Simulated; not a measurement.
# Rh4Lu2, PBEsol: a self-consistent calculation at fixed positions

Program: an electronic-structure code (development build), plane waves with its own PAW datasets. The cell is disordered. It was generated, and needn't be a real material.

## Input

Lengths are in Å, energies in eV and positions fractional. Keys for the starting density, mixing and convergence are left out.

```yaml
crystal:
  lattice:
    - [4.714318, 0.178034, 0.793943]
    - [1.035237, 4.763772, -0.615772]
    - [0.228045, 0.240401, 4.958802]
  atoms:
    - { symbol: Rh, position: [0.259826, 0.486061, 0.419464] }
    - { symbol: Rh, position: [0.258446, 0.943821, 0.111607] }
    - { symbol: Rh, position: [0.709848, 0.48761, 0.58538] }
    - { symbol: Rh, position: [0.134906, 0.97192, 0.654857] }
    - { symbol: Lu, position: [0.031586, 0.477292, 0.969491] }
    - { symbol: Lu, position: [0.69109, 0.978272, 0.373449] }
kpoints:
  mp_grid: { grid: [4, 4, 4], shift: [0.5, 0.5, 0.5] }
magnetization:
  spin_polarized: false
scf:
  occupations: { method: gaussian, width: 0.0467 }
  lower_state_search: "off"
hamiltonian:
  pseudopotentials: { kind: paw }
  xc: pbesol
basis:
  ecutwfc: 420
```

## Result

- Free energy: -54578.5836 eV per cell, -9096.4306 eV per atom (its zero depends on the PAW datasets)
- Energy extrapolated to zero smearing: -54578.5801 eV per cell
- Valence electrons: 118
- k-points at the start of the run: 32
- Spin: not polarised

Electrons near each atom are the smooth valence density's integral over a sphere (radii in Å: Rh 1.40, Lu 1.40). The spheres may overlap, only waves up to 11 Å⁻¹ are summed, and the values aren't ionic charges.

| Atom | Electrons |
|---|---|
| Rh 1 | 16.49 |
| Rh 2 | 16.39 |
| Rh 3 | 16.40 |
| Rh 4 | 16.47 |
| Lu 5 | 23.13 |
| Lu 6 | 23.22 |

Long-wave Fourier components of the smooth valence density, as the integral over the cell of the density times exp(-iG·r), in electrons:

| h k l | d, Å | Re | Im |
|---|---|---|---|
| 0 0 1 | 4.820 | -15.7 | -8.12 |
| 0 1 0 | 4.755 | -0.94 | 4.82 |
| 1 0 0 | 4.534 | 16.9 | -9.22 |
| 1 0 1 | 3.773 | 22.6 | -5.56 |
| 1 1 0 | 3.772 | -11.3 | -1.23 |
| 0 1 -1 | 3.612 | -11.6 | 14.1 |
| 0 1 1 | 3.196 | -5.31 | -14.6 |
| 1 1 1 | 3.123 | 3.95 | -4.92 |
| 1 0 -1 | 2.973 | 17.9 | -30.5 |
| 1 -1 0 | 2.943 | -15.3 | 3.55 |
| 1 1 -1 | 2.838 | -34.4 | -22.7 |
| 1 -1 1 | 2.812 | 0.06 | -1.40 |
| 0 0 2 | 2.410 | 20.3 | 3.71 |
| 0 2 0 | 2.377 | 59.1 | 19.2 |

This state isn't known to be the ground state.
